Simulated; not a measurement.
# O2PCH, PBE: a self-consistent calculation at fixed positions

Program: an electronic-structure code (development build), plane waves with its own PAW datasets. The system is an isolated atom, molecule or cluster in a periodic box.

## Input

Lengths are in Å, energies in eV and positions fractional. Keys for the starting density, mixing and convergence are left out.

```yaml
crystal:
  lattice:
    - [12.348668, 0.0, 0.0]
    - [0.0, 11.229045, 0.0]
    - [0.0, 0.0, 9.964523]
  atoms:
    - { symbol: O, position: [0.646957537, 0.494303484, 0.498286105], spin: 0.25 }
    - { symbol: P, position: [0.547300998, 0.415817879, 0.508558934], spin: 0.25 }
    - { symbol: C, position: [0.413860751, 0.496513316, 0.495027744], spin: 0.25 }
    - { symbol: O, position: [0.397232909, 0.584182121, 0.561065494], spin: 0.25 }
    - { symbol: H, position: [0.353042463, 0.458085194, 0.438934506] }
kpoints:
  mp_grid: { grid: [1, 1, 1], shift: [0.0, 0.0, 0.0] }
magnetization:
  spin_polarized: true
scf:
  occupations: { method: fermi_dirac, width: 0.0148 }
hamiltonian:
  pseudopotentials: { kind: paw }
  xc: pbe
basis:
  ecutwfc: 420
total_charge: 1
```

## Result

- Free energy: -2146.7408 eV per cell, -429.3482 eV per atom (its zero depends on the PAW datasets)
- Energy extrapolated to zero smearing: -2146.7408 eV per cell
- Valence electrons: 21
- k-points at the start of the run: 1
- Spin: collinear
- Total spin moment of the cell: about 1.0 μB

Electrons near each atom are the smooth valence density's integral over a sphere (radii in Å: O 0.95, P 1.39, C 1.06, H 0.66). The spheres may overlap, only waves up to 11 Å⁻¹ are summed, and the values aren't ionic charges. The spin moments are the program's own, from other spheres that don't overlap.

| Atom | Electrons | Spin moment, μB |
|---|---|---|
| O 1 | 5.61 | 0.16 |
| P 2 | 5.56 | 0.04 |
| C 3 | 5.02 | 0.02 |
| O 4 | 5.80 | 0.18 |
| H 5 | 0.91 | 0.03 |

Long-wave Fourier components of the smooth valence density, as its integral over the cell times exp(-iG·r), in electrons:

| h k l | d, Å | Re | Im |
|---|---|---|---|
| 1 0 0 | 12.349 | -15.8 | -0.07 |
| 0 1 0 | 11.229 | -18.9 | 0.44 |
| 0 0 1 | 9.964 | -19.6 | 1.93 |
| 1 1 0 | 8.308 | 16.3 | -0.42 |
| 1 -1 0 | 8.308 | 11.8 | -0.07 |
| 1 0 1 | 7.755 | 15.7 | -1.79 |
| 1 0 -1 | 7.755 | 13.7 | 1.41 |
| 0 1 1 | 7.453 | 16.6 | -1.88 |
| 0 1 -1 | 7.453 | 18.7 | 1.23 |
| 1 1 1 | 6.381 | -15.2 | 2.58 |
| 1 1 -1 | 6.381 | -15.2 | -1.46 |
| 1 -1 1 | 6.381 | -12.7 | 0.94 |
| 1 -1 -1 | 6.381 | -9.44 | -0.20 |
| 2 0 0 | 6.174 | 4.21 | 1.63 |

This state isn't known to be the ground state.
